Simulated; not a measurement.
# CsZn4As3Ge, a composed functional: a self-consistent calculation at fixed positions

Program: an electronic-structure code (development build), plane waves with its own PAW datasets. The cell is a crystal's, with a point defect. It was generated, and needn't be a real material.

## Input

Lengths are in Å, energies in eV and positions fractional. Keys for the starting density, mixing and convergence are left out.

```yaml
crystal:
  lattice:
    - [4.409258, -0.057233, -0.069081]
    - [-0.057233, 4.61246, -0.04407]
    - [-0.174747, -0.111479, 10.758122]
  atoms:
    - { symbol: Cs, position: [0.011463, 0.015881, 0.492015] }
    - { symbol: Zn, position: [0.024686, 0.497105, 0.159368] }
    - { symbol: Zn, position: [0.493837, 0.009314, 0.168377] }
    - { symbol: Zn, position: [0.009324, 0.503199, 0.840748] }
    - { symbol: Zn, position: [0.49734, 0.024964, 0.848382] }
    - { symbol: As, position: [0.515543, 0.487424, 0.286409] }
    - { symbol: As, position: [0.495399, 0.511626, 0.712294] }
    - { symbol: As, position: [0.995258, 0.013162, 0.001469] }
    - { symbol: Ge, position: [0.659383, 0.374153, 0.008037] }
kpoints:
  mp_grid: { grid: [4, 4, 2], shift: [0.0, 0.5, 0.5] }
magnetization:
  spin_polarized: false
scf:
  occupations: { method: fermi_dirac }
  lower_state_search: "off"
hamiltonian:
  pseudopotentials: { kind: paw }
  xc: { exchange: pbe, correlation: lyp }
basis:
  ecutwfc: 420
```

## Result

- Free energy: -37805.6789 eV per cell, -4200.6310 eV per atom (its zero depends on the PAW datasets)
- Energy extrapolated to zero smearing: -37805.6210 eV per cell
- Valence electrons: 116
- k-points at the start of the run: 16
- Spin: not polarised

Electrons near each atom are the smooth valence density's integral over a sphere (radii in Å: Cs 1.40, Zn 1.40, As 1.40, Ge 1.40). The spheres may overlap, only waves up to 11 Å⁻¹ are summed, and the values aren't ionic charges.

| Atom | Electrons |
|---|---|
| Cs 1 | 6.67 |
| Zn 2 | 11.31 |
| Zn 3 | 11.19 |
| Zn 4 | 11.21 |
| Zn 5 | 11.20 |
| As 6 | 14.04 |
| As 7 | 13.97 |
| As 8 | 14.20 |
| Ge 9 | 13.31 |

Long-wave Fourier components of the smooth valence density, as its integral over the cell times exp(-iG·r), in electrons:

| h k l | d, Å | Re | Im |
|---|---|---|---|
| 0 0 1 | 10.752 | 38.1 | -1.89 |
| 0 0 2 | 5.376 | -9.79 | -0.11 |
| 0 1 0 | 4.611 | -15.7 | -12.1 |
| 1 0 0 | 4.407 | -13.6 | 7.85 |
| 0 1 -1 | 4.269 | 6.35 | -9.16 |
| 0 1 1 | 4.206 | 2.76 | -10.3 |
| 1 0 -1 | 4.124 | 5.68 | 8.06 |
| 1 0 1 | 4.032 | 7.61 | 9.05 |
| 0 0 3 | 3.584 | -4.01 | 0.53 |
| 0 1 -2 | 3.536 | 26.7 | -9.76 |
| 0 1 2 | 3.465 | 27.6 | -6.09 |
| 1 0 -2 | 3.463 | 29.6 | 8.98 |
| 1 0 2 | 3.355 | 27.6 | 9.20 |
| 1 -1 0 | 3.228 | -2.04 | -9.92 |

This state isn't known to be the ground state.
